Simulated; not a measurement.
# Cu2F4, r2SCAN: a self-consistent calculation at fixed positions

Program: an electronic-structure code (development build), plane waves with its own PAW datasets. The cell is a known structure type with other elements put in, at an estimated volume. It was generated, and needn't be a real material.

## Input

Lengths are in Å, energies in eV and positions fractional. Keys for the starting density, mixing and convergence are left out.

```yaml
crystal:
  lattice:
    - [4.71567107, 0.0, 0.0]
    - [0.0, 4.71567107, 0.0]
    - [0.0, 0.0, 3.09985428]
  atoms:
    - { symbol: Cu, position: [0.0, 0.0, 0.0], spin: 1.0 }
    - { symbol: Cu, position: [0.5, 0.5, 0.5], spin: 1.0 }
    - { symbol: F, position: [0.304, 0.304, 0.0] }
    - { symbol: F, position: [0.696, 0.696, 0.0] }
    - { symbol: F, position: [0.804, 0.196, 0.5] }
    - { symbol: F, position: [0.196, 0.804, 0.5] }
kpoints:
  mp_grid: { grid: [4, 4, 6], shift: [0.5, 0.5, 0.0] }
magnetization:
  spin_polarized: true
scf:
  occupations: { method: fermi_dirac, width: 0.0161 }
hamiltonian:
  pseudopotentials: { kind: paw }
  xc: r2scan
basis:
  ecutwfc: 500
```

## Result

- Free energy: -16500.5272 eV per cell, -2750.0879 eV per atom (its zero depends on the PAW datasets)
- Energy extrapolated to zero smearing: -16500.5266 eV per cell
- Valence electrons: 66
- k-points at the start of the run: 12
- Spin: collinear
- Total spin moment of the cell: about 2.0 μB

Electrons near each atom are the smooth valence density's integral over a sphere (radii in Å: Cu 1.40, F 0.96). The spheres may overlap, only waves up to 11 Å⁻¹ are summed, and the values aren't ionic charges. The spin moments are the program's own, from other spheres that don't overlap.

| Atom | Electrons | Spin moment, μB |
|---|---|---|
| Cu 1 | 18.66 | 0.77 |
| Cu 2 | 18.66 | 0.77 |
| F 3 | 6.74 | 0.12 |
| F 4 | 6.74 | 0.12 |
| F 5 | 6.74 | 0.12 |
| F 6 | 6.74 | 0.12 |

Long-wave Fourier components of the smooth valence density, as its integral over the cell times exp(-iG·r), in electrons:

| h k l | d, Å | Re | Im |
|---|---|---|---|
| 1 1 0 | 3.334 | 32.5 | 0.00 |
| 1 -1 0 | 3.334 | 32.5 | 0.00 |
| 0 1 1 | 2.590 | 20.2 | 0.00 |
| 0 1 -1 | 2.590 | 20.2 | 0.00 |
| 1 0 1 | 2.590 | 20.2 | 0.00 |
| 1 0 -1 | 2.590 | 20.2 | 0.00 |
| 0 2 0 | 2.358 | 11.0 | 0.00 |
| 2 0 0 | 2.358 | 11.0 | 0.00 |
| 1 1 1 | 2.270 | -16.1 | 0.00 |
| 1 1 -1 | 2.270 | -16.1 | 0.00 |
| 1 -1 1 | 2.270 | 16.1 | 0.00 |
| 1 -1 -1 | 2.270 | 16.1 | 0.00 |
| 1 2 0 | 2.109 | 9.99 | 0.00 |
| 1 -2 0 | 2.109 | -9.99 | 0.00 |

This state isn't known to be the ground state.
